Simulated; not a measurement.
# O2NC3H9, a composed functional: a self-consistent calculation at fixed positions

Program: an electronic-structure code (development build), plane waves with its own PAW datasets. The system is an isolated atom, molecule or cluster in a periodic box.

## Input

Lengths are in Å, energies in eV and positions fractional. Keys for the starting density, mixing and convergence are left out.

```yaml
crystal:
  lattice:
    - [12.203357, 0.0, 0.0]
    - [0.0, 12.486218, 0.0]
    - [0.0, 0.0, 13.475834]
  atoms:
    - { symbol: O, position: [0.462417311, 0.467734699, 0.334478516] }
    - { symbol: "N", position: [0.457772097, 0.391632152, 0.414932025] }
    - { symbol: O, position: [0.414658193, 0.435364669, 0.492827178] }
    - { symbol: C, position: [0.498809601, 0.501806967, 0.540605105] }
    - { symbol: C, position: [0.437522468, 0.573219009, 0.608787376] }
    - { symbol: C, position: [0.567107825, 0.423356576, 0.603182067] }
    - { symbol: H, position: [0.532201344, 0.501375359, 0.343727768] }
    - { symbol: H, position: [0.540448832, 0.360988173, 0.433247343] }
    - { symbol: H, position: [0.5418674, 0.538807505, 0.491974737] }
    - { symbol: H, position: [0.369355504, 0.536106101, 0.652785055] }
    - { symbol: H, position: [0.498415976, 0.601259156, 0.665521484] }
    - { symbol: H, position: [0.408744706, 0.639011827, 0.572360049] }
    - { symbol: H, position: [0.60786589, 0.463834953, 0.659793054] }
    - { symbol: H, position: [0.515980247, 0.362729536, 0.640422827] }
    - { symbol: H, position: [0.630644496, 0.388916999, 0.559194992] }
kpoints:
  mp_grid: { grid: [1, 1, 1], shift: [0.0, 0.0, 0.0] }
magnetization:
  spin_polarized: false
scf:
  occupations: { method: fermi_dirac }
  lower_state_search: "off"
hamiltonian:
  pseudopotentials: { kind: paw }
  xc: { exchange: r2scan, correlation: pbesol }
basis:
  ecutwfc: 500
```

## Result

- Free energy: -2424.8597 eV per cell, -161.6573 eV per atom (its zero depends on the PAW datasets)
- Energy extrapolated to zero smearing: -2424.8597 eV per cell
- Valence electrons: 38
- k-points at the start of the run: 1
- Spin: not polarised

Electrons near each atom are the smooth valence density's integral over a sphere (radii in Å: O 0.95, N 1.02, C 1.06, H 0.66). The spheres may overlap, only waves up to 11 Å⁻¹ are summed, and the values aren't ionic charges.

| Atom | Electrons |
|---|---|
| O 1 | 5.94 |
| N 2 | 5.73 |
| O 3 | 6.12 |
| C 4 | 4.93 |
| C 5 | 4.74 |
| C 6 | 4.73 |
| H 7 | 1.10 |
| H 8 | 0.84 |
| H 9 | 1.09 |
| H 10 | 0.84 |
| H 11 | 0.85 |
| H 12 | 0.98 |
| H 13 | 0.95 |
| H 14 | 0.87 |
| H 15 | 0.92 |

Long-wave Fourier components of the smooth valence density, as its integral over the cell times exp(-iG·r), in electrons:

| h k l | d, Å | Re | Im |
|---|---|---|---|
| 0 0 1 | 13.476 | -29.3 | 0.56 |
| 0 1 0 | 12.486 | -32.9 | -7.27 |
| 1 0 0 | 12.203 | -34.1 | -5.05 |
| 0 1 1 | 9.159 | 22.3 | 5.94 |
| 0 1 -1 | 9.159 | 28.3 | 6.23 |
| 1 0 1 | 9.046 | 24.3 | 4.30 |
| 1 0 -1 | 9.046 | 28.1 | 3.95 |
| 1 1 0 | 8.727 | 29.9 | 11.0 |
| 1 -1 0 | 8.727 | 29.2 | -2.05 |
| 1 1 1 | 7.325 | -18.2 | -7.40 |
| 1 1 -1 | 7.325 | -27.2 | -10.6 |
| 1 -1 1 | 7.325 | -23.8 | -0.81 |
| 1 -1 -1 | 7.325 | -21.4 | 4.36 |
| 0 0 2 | 6.738 | 10.9 | -2.47 |

This state isn't known to be the ground state.
